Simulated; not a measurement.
# Y2BaNiO5, PBE +U: a self-consistent calculation at fixed positions

Program: an electronic-structure code (development build), plane waves with its own PAW datasets. The cell is strained, with displaced atoms. It was generated, and needn't be a real material.

## Input

Lengths are in Å, energies in eV and positions fractional. Keys for the starting density, mixing and convergence are left out.

```yaml
crystal:
  lattice:
    - [0.005876, 5.758921, -0.024125]
    - [3.728671, 0.003834, -0.004807]
    - [1.874521, 2.905115, -5.654712]
  atoms:
    - { symbol: "Y", position: [0.699763, 0.273204, 0.579372] }
    - { symbol: "Y", position: [0.291414, 0.841716, 0.375962] }
    - { symbol: Ba, position: [0.985231, 0.936239, 0.99704] }
    - { symbol: Ni, position: [0.500789, 0.525997, 0.02099] }
    - { symbol: O, position: [0.138403, 0.402973, 0.290974] }
    - { symbol: O, position: [0.569156, 0.370012, 0.307644] }
    - { symbol: O, position: [0.871208, 0.685484, 0.698126] }
    - { symbol: O, position: [0.420496, 0.609565, 0.684729] }
    - { symbol: O, position: [0.49863, 0.994856, 0.029061] }
kpoints:
  mp_grid: { grid: [4, 5, 3], shift: [0.0, 0.5, 0.0] }
magnetization:
  spin_polarized: true
scf:
  occupations: { method: fermi_dirac }
hamiltonian:
  pseudopotentials: { kind: paw }
  xc: pbe
  hubbard:
    projectors: all-electron-ortho-atomic
    sites: [{ species: Ni, l: d, u_eff: 3.12 }]
    double_counting: amf
basis:
  ecutwfc: 420
```

## Result

- Free energy: -22334.6533 eV per cell, -2481.6281 eV per atom (its zero depends on the PAW datasets)
- Energy extrapolated to zero smearing: -22334.6530 eV per cell
- Valence electrons: 80
- k-points at the start of the run: 31
- Spin: collinear
- Total spin moment of the cell: about 2.0 μB

Electrons near each atom are the smooth valence density's integral over a sphere (radii in Å: Y 1.40, Ba 1.40, Ni 1.38, O 0.95). The spheres may overlap, only waves up to 11 Å⁻¹ are summed, and the values aren't ionic charges. The spin moments are the program's own, from other spheres that don't overlap.

| Atom | Electrons | Spin moment, μB |
|---|---|---|
| Y 1 | 9.20 | 0.01 |
| Y 2 | 9.43 | 0.00 |
| Ba 3 | 7.41 | 0.00 |
| Ni 4 | 18.34 | 1.50 |
| O 5 | 5.75 | 0.06 |
| O 6 | 5.74 | 0.08 |
| O 7 | 5.67 | 0.06 |
| O 8 | 5.68 | 0.05 |
| O 9 | 5.92 | 0.06 |

Eigenvalues of the Hubbard occupation matrices (spin up; spin down):

- Ni 4 3d: 0.98 0.98 0.99 0.99 0.99; 0.19 0.22 0.98 0.98 0.99

Long-wave Fourier components of the smooth valence density, as its integral over the cell times exp(-iG·r), in electrons:

| h k l | d, Å | Re | Im |
|---|---|---|---|
| 0 0 1 | 5.640 | 7.69 | -5.12 |
| 1 0 1 | 5.146 | -22.0 | 3.43 |
| 1 0 0 | 5.112 | -22.2 | -0.06 |
| 0 1 1 | 3.543 | -8.76 | 5.14 |
| 0 1 0 | 3.538 | -16.0 | 4.61 |
| 1 0 2 | 3.160 | -3.28 | 8.83 |
| 1 0 -1 | 3.136 | -1.50 | -3.68 |
| 1 1 1 | 3.133 | 1.95 | -0.15 |
| 1 -1 0 | 3.127 | 6.64 | -2.80 |
| 2 0 1 | 2.879 | 13.6 | -0.54 |
| 0 0 2 | 2.820 | 8.96 | -4.92 |
| 1 1 2 | 2.747 | 16.7 | -5.76 |
| 1 -1 1 | 2.738 | 17.2 | 6.73 |
| 1 -1 -1 | 2.732 | 15.9 | 1.63 |

This state isn't known to be the ground state.
